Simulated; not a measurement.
# O5Sb4, r2SCAN: a self-consistent calculation at fixed positions

Program: an electronic-structure code (development build), plane waves with its own PAW datasets. The cell is a known structure type with other elements put in, then strained and with its atoms displaced. It was generated, and needn't be a real material.

## Input

Lengths are in Å, energies in eV and positions fractional. Keys for the starting density, mixing and convergence are left out.

```yaml
crystal:
  lattice:
    - [-0.031753, 0.037844, 3.290114]
    - [4.681119, -4.815832, 1.544511]
    - [4.615398, 4.718358, -1.636258]
  atoms:
    - { symbol: O, position: [0.039509, 0.981736, 0.028308] }
    - { symbol: O, position: [0.349872, 0.087084, 0.692587] }
    - { symbol: O, position: [0.359069, 0.330132, 0.067174] }
    - { symbol: O, position: [0.671077, 0.914309, 0.316314] }
    - { symbol: O, position: [0.584174, 0.678468, 0.945086] }
    - { symbol: Sb, position: [0.037727, 0.256686, 0.344745] }
    - { symbol: Sb, position: [0.31736, 0.637199, 0.259303] }
    - { symbol: Sb, position: [0.966245, 0.748751, 0.650455] }
    - { symbol: Sb, position: [0.685931, 0.31645, 0.767321] }
kpoints:
  mp_grid: { grid: [6, 3, 3], shift: [0.5, 0.5, 0.5] }
magnetization:
  spin_polarized: false
scf:
  occupations: { method: gaussian, width: 0.0617 }
  lower_state_search: "off"
hamiltonian:
  pseudopotentials: { kind: paw }
  xc: r2scan
basis:
  ecutwfc: 500
```

## Result

- Free energy: -28825.0684 eV per cell, -3202.7854 eV per atom (its zero depends on the PAW datasets)
- Energy extrapolated to zero smearing: -28825.0611 eV per cell
- Valence electrons: 90
- k-points at the start of the run: 27
- Spin: not polarised

Electrons near each atom are the smooth valence density's integral over a sphere (radii in Å: O 0.95, Sb 1.40). The spheres may overlap, only waves up to 11 Å⁻¹ are summed, and the values aren't ionic charges.

| Atom | Electrons |
|---|---|
| O 1 | 5.26 |
| O 2 | 5.54 |
| O 3 | 5.50 |
| O 4 | 5.42 |
| O 5 | 5.42 |
| Sb 6 | 12.75 |
| Sb 7 | 12.78 |
| Sb 8 | 12.72 |
| Sb 9 | 12.83 |

Long-wave Fourier components of the smooth valence density, as its integral over the cell times exp(-iG·r), in electrons:

| h k l | d, Å | Re | Im |
|---|---|---|---|
| 0 1 0 | 6.736 | -4.18 | -1.20 |
| 0 0 1 | 6.600 | -2.34 | -1.61 |
| 0 1 -1 | 4.784 | -4.39 | -3.76 |
| 0 1 1 | 4.647 | -0.44 | 1.36 |
| 0 2 0 | 3.368 | -23.1 | -0.39 |
| 0 0 2 | 3.300 | -20.2 | 1.23 |
| 1 0 0 | 3.132 | 2.92 | -2.15 |
| 1 0 -1 | 3.119 | 4.55 | 0.40 |
| 1 1 -1 | 3.089 | 13.0 | -1.98 |
| 1 1 0 | 3.082 | 7.30 | 2.14 |
| 0 2 -1 | 3.036 | 11.7 | 7.01 |
| 0 1 -2 | 2.998 | -3.71 | 5.49 |
| 0 2 1 | 2.965 | 3.27 | -3.26 |
| 0 1 2 | 2.930 | 13.6 | 0.31 |

This state isn't known to be the ground state.
